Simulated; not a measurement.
# Zn2S4Cs4, PBE: a self-consistent calculation at fixed positions

Program: an electronic-structure code (development build), plane waves with its own PAW datasets. The cell is a known structure type with other elements put in, then strained and with its atoms displaced. It was generated, and needn't be a real material.

## Input

Lengths are in Å, energies in eV and positions fractional. Keys for the starting density, mixing and convergence are left out.

```yaml
crystal:
  lattice:
    - [-0.060468, -0.004774, 6.467502]
    - [7.617528, 0.004774, -0.071545]
    - [3.843333, 6.944979, -3.274653]
  atoms:
    - { symbol: Zn, position: [0.256746, 0.016796, 0.001391] }
    - { symbol: Zn, position: [0.74662, 0.992988, 0.002211] }
    - { symbol: S, position: [0.89841, 0.272411, 0.810488] }
    - { symbol: S, position: [0.080791, 0.737239, 0.175786] }
    - { symbol: S, position: [0.582108, 0.107581, 0.182799] }
    - { symbol: S, position: [0.38762, 0.899692, 0.80103] }
    - { symbol: Cs, position: [0.162788, 0.20167, 0.292643] }
    - { symbol: Cs, position: [0.849584, 0.807711, 0.685506] }
    - { symbol: Cs, position: [0.353492, 0.509325, 0.693573] }
    - { symbol: Cs, position: [0.654982, 0.513656, 0.295441] }
kpoints:
  mp_grid: { grid: [3, 3, 3], shift: [0.5, 0.0, 0.0] }
magnetization:
  spin_polarized: false
scf:
  occupations: { method: fermi_dirac }
  lower_state_search: "off"
hamiltonian:
  pseudopotentials: { kind: paw }
  xc: pbe
basis:
  ecutwfc: 420
```

## Result

- Free energy: -32939.4803 eV per cell, -3293.9480 eV per atom (its zero depends on the PAW datasets)
- Energy extrapolated to zero smearing: -32939.4803 eV per cell
- Valence electrons: 84
- k-points at the start of the run: 14
- Spin: not polarised

Electrons near each atom are the smooth valence density's integral over a sphere (radii in Å: Zn 1.40, S 1.32, Cs 1.40). The spheres may overlap, only waves up to 11 Å⁻¹ are summed, and the values aren't ionic charges.

| Atom | Electrons |
|---|---|
| Zn 1 | 11.12 |
| Zn 2 | 11.09 |
| S 3 | 5.27 |
| S 4 | 5.27 |
| S 5 | 5.27 |
| S 6 | 5.22 |
| Cs 7 | 6.70 |
| Cs 8 | 6.69 |
| Cs 9 | 6.70 |
| Cs 10 | 6.69 |

Long-wave Fourier components of the smooth valence density, as its integral over the cell times exp(-iG·r), in electrons:

| h k l | d, Å | Re | Im |
|---|---|---|---|
| 0 0 1 | 6.940 | 21.3 | -0.28 |
| 0 1 1 | 6.681 | 18.7 | -1.57 |
| 0 1 0 | 6.674 | 19.8 | 0.05 |
| 1 0 -1 | 5.865 | -0.46 | -0.54 |
| 1 0 0 | 5.858 | -0.84 | -0.32 |
| 1 -1 -1 | 4.976 | 2.24 | 0.64 |
| 1 1 0 | 4.885 | -1.23 | -0.17 |
| 1 -1 -2 | 4.048 | 0.17 | 1.28 |
| 1 -1 0 | 4.040 | 2.61 | -1.24 |
| 1 1 -1 | 3.995 | -0.67 | -2.04 |
| 1 1 1 | 3.994 | -2.01 | 2.05 |
| 0 1 2 | 3.957 | 27.8 | -0.99 |
| 0 1 -1 | 3.952 | 28.0 | -1.31 |
| 0 2 1 | 3.808 | 2.02 | -1.00 |

This state isn't known to be the ground state.
